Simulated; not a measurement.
# Hf2Ge2Te8H, BLYP: a self-consistent calculation at fixed positions

Program: an electronic-structure code (development build), plane waves with its own PAW datasets. The cell is a crystal's, with a point defect. It was generated, and needn't be a real material.

## Input

Lengths are in Å, energies in eV and positions fractional. Keys for the starting density, mixing and convergence are left out.

```yaml
crystal:
  lattice:
    - [4.007504, -0.069992, -0.01786]
    - [2.144044, -8.281859, -0.011931]
    - [0.049248, -0.004128, -10.939901]
  atoms:
    - { symbol: Hf, position: [0.657784, 0.693078, 0.761384] }
    - { symbol: Hf, position: [0.357098, 0.306986, 0.268639] }
    - { symbol: Ge, position: [0.210894, 0.543404, 0.467263] }
    - { symbol: Ge, position: [0.760803, 0.461198, 0.959417] }
    - { symbol: Te, position: [0.019197, 0.963709, 0.740762] }
    - { symbol: Te, position: [0.977961, 0.03355, 0.251333] }
    - { symbol: Te, position: [0.110778, 0.790394, 0.960221] }
    - { symbol: Te, position: [0.875622, 0.211686, 0.45598] }
    - { symbol: Te, position: [0.290077, 0.44386, 0.700438] }
    - { symbol: Te, position: [0.722653, 0.553487, 0.202092] }
    - { symbol: Te, position: [0.38856, 0.241482, 0.000919] }
    - { symbol: Te, position: [0.617817, 0.761008, 0.497079] }
    - { symbol: H, position: [0.514171, 0.942619, 0.087833] }
kpoints:
  mp_grid: { grid: [5, 3, 2], shift: [0.5, 0.5, 0.5] }
magnetization:
  spin_polarized: false
scf:
  occupations: { method: cold, width: 0.0272 }
  lower_state_search: "off"
hamiltonian:
  pseudopotentials: { kind: paw }
  xc: blyp
total_charge: -2
basis:
  ecutwfc: 420
```

## Result

- Free energy: -96074.2425 eV per cell, -7390.3263 eV per atom (its zero depends on the PAW datasets)
- Energy extrapolated to zero smearing: -96074.2419 eV per cell
- Valence electrons: 211
- k-points at the start of the run: 15
- Spin: not polarised

Electrons near each atom are the smooth valence density's integral over a sphere (radii in Å: Hf 1.40, Ge 1.40, Te 1.40, H 0.66). The spheres may overlap, only waves up to 11 Å⁻¹ are summed, and the values aren't ionic charges.

| Atom | Electrons |
|---|---|
| Hf 1 | 23.98 |
| Hf 2 | 24.00 |
| Ge 3 | 12.93 |
| Ge 4 | 12.88 |
| Te 5 | 14.22 |
| Te 6 | 14.21 |
| Te 7 | 14.17 |
| Te 8 | 14.28 |
| Te 9 | 14.30 |
| Te 10 | 14.27 |
| Te 11 | 14.21 |
| Te 12 | 14.26 |
| H 13 | 0.58 |

Long-wave Fourier components of the smooth valence density, as its integral over the cell times exp(-iG·r), in electrons:

| h k l | d, Å | Re | Im |
|---|---|---|---|
| 0 0 1 | 10.940 | -1.46 | -0.61 |
| 0 1 0 | 8.243 | -31.5 | 0.70 |
| 0 1 1 | 6.585 | -45.8 | -2.03 |
| 0 1 -1 | 6.582 | 46.5 | 0.20 |
| 0 0 2 | 5.470 | -20.8 | 15.5 |
| 0 1 2 | 4.559 | -0.85 | 2.12 |
| 0 1 -2 | 4.557 | -5.59 | -1.31 |
| 0 2 0 | 4.122 | -15.4 | 1.35 |
| 1 1 0 | 3.924 | 1.66 | 2.61 |
| 1 0 0 | 3.862 | -3.66 | 2.94 |
| 0 2 1 | 3.858 | -1.32 | 11.7 |
| 0 2 -1 | 3.856 | 2.88 | 11.2 |
| 1 1 1 | 3.704 | 11.3 | -3.51 |
| 1 1 -1 | 3.683 | -10.8 | -3.07 |

This state isn't known to be the ground state.
